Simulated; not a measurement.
# Fe4Sb4S3Au, a composed functional: a self-consistent calculation at fixed positions

Program: an electronic-structure code (development build), plane waves with its own PAW datasets. The cell is a crystal's, with a point defect. It was generated, and needn't be a real material.

## Input

Lengths are in Å, energies in eV and positions fractional. Keys for the starting density, mixing and convergence are left out.

```yaml
crystal:
  lattice:
    - [5.713173, 0.203656, -0.024746]
    - [0.200612, 5.702898, -0.031502]
    - [2.129283, 0.047095, 5.356724]
  atoms:
    - { symbol: Fe, position: [0.709703, 0.982047, 0.285669] }
    - { symbol: Fe, position: [0.294436, 0.458899, 0.23329] }
    - { symbol: Fe, position: [0.308419, 0.987685, 0.715066] }
    - { symbol: Fe, position: [0.7239, 0.472162, 0.747377] }
    - { symbol: Sb, position: [0.201511, 0.123241, 0.102181] }
    - { symbol: Sb, position: [0.863248, 0.635433, 0.359277] }
    - { symbol: Sb, position: [0.830559, 0.846331, 0.876036] }
    - { symbol: Sb, position: [0.127963, 0.351824, 0.663964] }
    - { symbol: S, position: [0.591835, 0.166831, 0.67688] }
    - { symbol: S, position: [0.356336, 0.643537, 0.818206] }
    - { symbol: Au, position: [0.378549, 0.845125, 0.297161] }
    - { symbol: S, position: [0.659645, 0.31768, 0.159889] }
kpoints:
  mp_grid: { grid: [4, 3, 4], shift: [0.0, 0.5, 0.0] }
magnetization:
  spin_polarized: false
scf:
  occupations: { method: fermi_dirac }
  lower_state_search: "off"
hamiltonian:
  pseudopotentials: { kind: paw }
  xc: { exchange: r2scan, correlation: pbe }
basis:
  ecutwfc: 500
```

## Result

- Free energy: -59806.9351 eV per cell, -4983.9113 eV per atom (its zero depends on the PAW datasets)
- Energy extrapolated to zero smearing: -59806.8253 eV per cell
- Valence electrons: 161
- k-points at the start of the run: 26
- Spin: not polarised

Electrons near each atom are the smooth valence density's integral over a sphere (radii in Å: Fe 1.40, Sb 1.40, S 1.32, Au 1.40). The spheres may overlap, only waves up to 11 Å⁻¹ are summed, and the values aren't ionic charges.

| Atom | Electrons |
|---|---|
| Fe 1 | 17.38 |
| Fe 2 | 16.84 |
| Fe 3 | 17.40 |
| Fe 4 | 17.10 |
| Sb 5 | 13.79 |
| Sb 6 | 13.59 |
| Sb 7 | 13.37 |
| Sb 8 | 13.61 |
| S 9 | 6.15 |
| S 10 | 5.79 |
| Au 11 | 18.65 |
| S 12 | 5.83 |

Long-wave Fourier components of the smooth valence density, as its integral over the cell times exp(-iG·r), in electrons:

| h k l | d, Å | Re | Im |
|---|---|---|---|
| 0 1 0 | 5.692 | 7.64 | 6.29 |
| 0 0 1 | 5.366 | -3.00 | -8.62 |
| 1 0 0 | 5.309 | -9.39 | -7.97 |
| 1 0 1 | 4.737 | -5.43 | 7.86 |
| 1 1 0 | 4.025 | -25.2 | -10.9 |
| 0 1 -1 | 3.925 | -4.31 | 3.48 |
| 0 1 1 | 3.884 | 17.4 | -11.1 |
| 1 -1 0 | 3.754 | 2.53 | -2.89 |
| 1 1 1 | 3.739 | 31.2 | 6.17 |
| 1 -1 1 | 3.550 | 44.1 | 1.44 |
| 1 0 -1 | 3.230 | 8.02 | -10.3 |
| 1 1 -1 | 2.870 | -13.9 | 1.79 |
| 1 0 2 | 2.850 | -11.9 | 4.85 |
| 0 2 0 | 2.846 | 28.6 | 20.7 |

This state isn't known to be the ground state.
